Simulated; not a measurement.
# Tl8Rh2, PBEsol: a self-consistent calculation at fixed positions

Program: an electronic-structure code (development build), plane waves with its own PAW datasets. The cell is a known structure type with other elements put in, at an estimated volume. It was generated, and needn't be a real material.

## Input

Lengths are in Å, energies in eV and positions fractional. Keys for the starting density, mixing and convergence are left out.

```yaml
crystal:
  lattice:
    - [0.0, 5.004291, 0.0]
    - [5.802023, -2.502146, 0.0]
    - [-1.545326, 2.502146, -8.727518]
  atoms:
    - { symbol: Tl, position: [0.40451, 0.25814, 0.44912] }
    - { symbol: Tl, position: [0.59549, 0.74186, 0.55088] }
    - { symbol: Tl, position: [0.15147, 0.26137, 0.95843] }
    - { symbol: Tl, position: [0.84853, 0.73863, 0.04157] }
    - { symbol: Tl, position: [0.12513, 0.92911, 0.67885] }
    - { symbol: Tl, position: [0.87487, 0.07089, 0.32115] }
    - { symbol: Tl, position: [0.55169, 0.21847, 0.11509] }
    - { symbol: Tl, position: [0.44831, 0.78153, 0.88491] }
    - { symbol: Rh, position: [0.18161, 0.65051, 0.28729] }
    - { symbol: Rh, position: [0.81839, 0.34949, 0.71271] }
kpoints:
  mp_grid: { grid: [4, 3, 2], shift: [0.0, 0.0, 0.5] }
magnetization:
  spin_polarized: false
scf:
  occupations: { method: fermi_dirac }
  lower_state_search: "off"
hamiltonian:
  pseudopotentials: { kind: paw }
  xc: pbesol
basis:
  ecutwfc: 420
```

## Result

- Free energy: -103036.2915 eV per cell, -10303.6292 eV per atom (its zero depends on the PAW datasets)
- Energy extrapolated to zero smearing: -103036.1852 eV per cell
- Valence electrons: 138
- k-points at the start of the run: 12
- Spin: not polarised

Electrons near each atom are the smooth valence density's integral over a sphere (radii in Å: Tl 1.40, Rh 1.40). The spheres may overlap, only waves up to 11 Å⁻¹ are summed, and the values aren't ionic charges.

| Atom | Electrons |
|---|---|
| Tl 1 | 11.37 |
| Tl 2 | 11.37 |
| Tl 3 | 11.34 |
| Tl 4 | 11.34 |
| Tl 5 | 11.35 |
| Tl 6 | 11.35 |
| Tl 7 | 11.36 |
| Tl 8 | 11.36 |
| Rh 9 | 15.77 |
| Rh 10 | 15.77 |

Long-wave Fourier components of the smooth valence density, as its integral over the cell times exp(-iG·r), in electrons:

| h k l | d, Å | Re | Im |
|---|---|---|---|
| 0 0 1 | 8.727 | 0.49 | 0.00 |
| 0 1 0 | 5.713 | 3.37 | 0.00 |
| 0 1 -1 | 5.215 | -1.89 | 0.00 |
| 1 0 0 | 4.512 | 2.17 | 0.00 |
| 1 -1 1 | 4.512 | 2.17 | 0.00 |
| 0 1 1 | 4.439 | -0.38 | 0.00 |
| 0 0 2 | 4.364 | -2.33 | 0.00 |
| 1 0 1 | 4.359 | -3.93 | 0.00 |
| 1 -1 0 | 4.359 | -3.93 | 0.00 |
| 0 1 -2 | 3.802 | 3.64 | 0.00 |
| 1 0 -1 | 3.730 | 10.4 | 0.00 |
| 1 -1 2 | 3.730 | 10.4 | 0.00 |
| 1 0 2 | 3.484 | -2.45 | 0.00 |
| 1 -1 -1 | 3.484 | -2.44 | 0.00 |

This state isn't known to be the ground state.
